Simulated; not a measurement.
# LaO3AlCdCuF3, r2SCAN: a self-consistent calculation at fixed positions

Program: an electronic-structure code (development build), plane waves with its own PAW datasets. The cell is a stack of two films. It was generated, and needn't be a real material.

## Input

Lengths are in Å, energies in eV and positions fractional. Keys for the starting density, mixing and convergence are left out.

```yaml
crystal:
  lattice:
    - [3.881066, -0.034182, 0.075578]
    - [0.034182, -3.880964, 0.031657]
    - [0.167997, -0.070368, 8.922477]
  atoms:
    - { symbol: La, position: [0.908058, 0.725311, 0.314286] }
    - { symbol: O, position: [0.396232, 0.763632, 0.098237] }
    - { symbol: O, position: [0.849757, 0.252469, 0.081066] }
    - { symbol: O, position: [0.40893, 0.204829, 0.342305] }
    - { symbol: Al, position: [0.36366, 0.222739, 0.111127] }
    - { symbol: Cd, position: [0.670778, 0.593722, 0.595588] }
    - { symbol: Cu, position: [0.151229, 0.069259, 0.8301] }
    - { symbol: F, position: [0.650468, 0.607325, 0.829023] }
    - { symbol: F, position: [0.657786, 0.106725, 0.593643] }
    - { symbol: F, position: [0.165763, 0.503362, 0.551975] }
kpoints:
  mp_grid: { grid: [5, 5, 2], shift: [0.5, 0.5, 0.5] }
magnetization:
  spin_polarized: true
scf:
  occupations: { method: fermi_dirac }
hamiltonian:
  pseudopotentials: { kind: paw }
  xc: r2scan
basis:
  ecutwfc: 500
```

## Result

- Free energy: -25842.0165 eV per cell, -2584.2016 eV per atom (its zero depends on the PAW datasets)
- Energy extrapolated to zero smearing: -25842.0142 eV per cell
- Valence electrons: 92
- k-points at the start of the run: 25
- Spin: collinear, with every site's spin moment under 0.01 μB

Electrons near each atom are the smooth valence density's integral over a sphere (radii in Å: La 1.40, O 0.95, Al 1.40, Cd 1.40, Cu 1.40, F 0.96). The spheres may overlap, only waves up to 11 Å⁻¹ are summed, and the values aren't ionic charges.

| Atom | Electrons |
|---|---|
| La 1 | 8.12 |
| O 2 | 5.71 |
| O 3 | 5.67 |
| O 4 | 5.63 |
| Al 5 | 3.07 |
| Cd 6 | 19.52 |
| Cu 7 | 17.80 |
| F 8 | 6.68 |
| F 9 | 6.86 |
| F 10 | 6.83 |

Long-wave Fourier components of the smooth valence density, as its integral over the cell times exp(-iG·r), in electrons:

| h k l | d, Å | Re | Im |
|---|---|---|---|
| 0 0 1 | 8.917 | -10.7 | 17.2 |
| 0 0 2 | 4.458 | -0.75 | -6.84 |
| 0 1 0 | 3.880 | -3.33 | 1.78 |
| 1 0 0 | 3.878 | -3.23 | 6.06 |
| 1 0 1 | 3.607 | 6.53 | -12.1 |
| 0 1 1 | 3.578 | 16.9 | -4.18 |
| 0 1 -1 | 3.538 | 16.0 | -6.50 |
| 1 0 -1 | 3.508 | 9.55 | -13.5 |
| 1 0 2 | 2.983 | 15.0 | 18.4 |
| 0 0 3 | 2.972 | -12.2 | 13.0 |
| 0 1 2 | 2.950 | -3.99 | 18.6 |
| 0 1 -2 | 2.905 | -18.7 | -16.2 |
| 1 0 -2 | 2.873 | -23.6 | -4.77 |
| 1 1 0 | 2.767 | -1.05 | -22.7 |

This state isn't known to be the ground state.
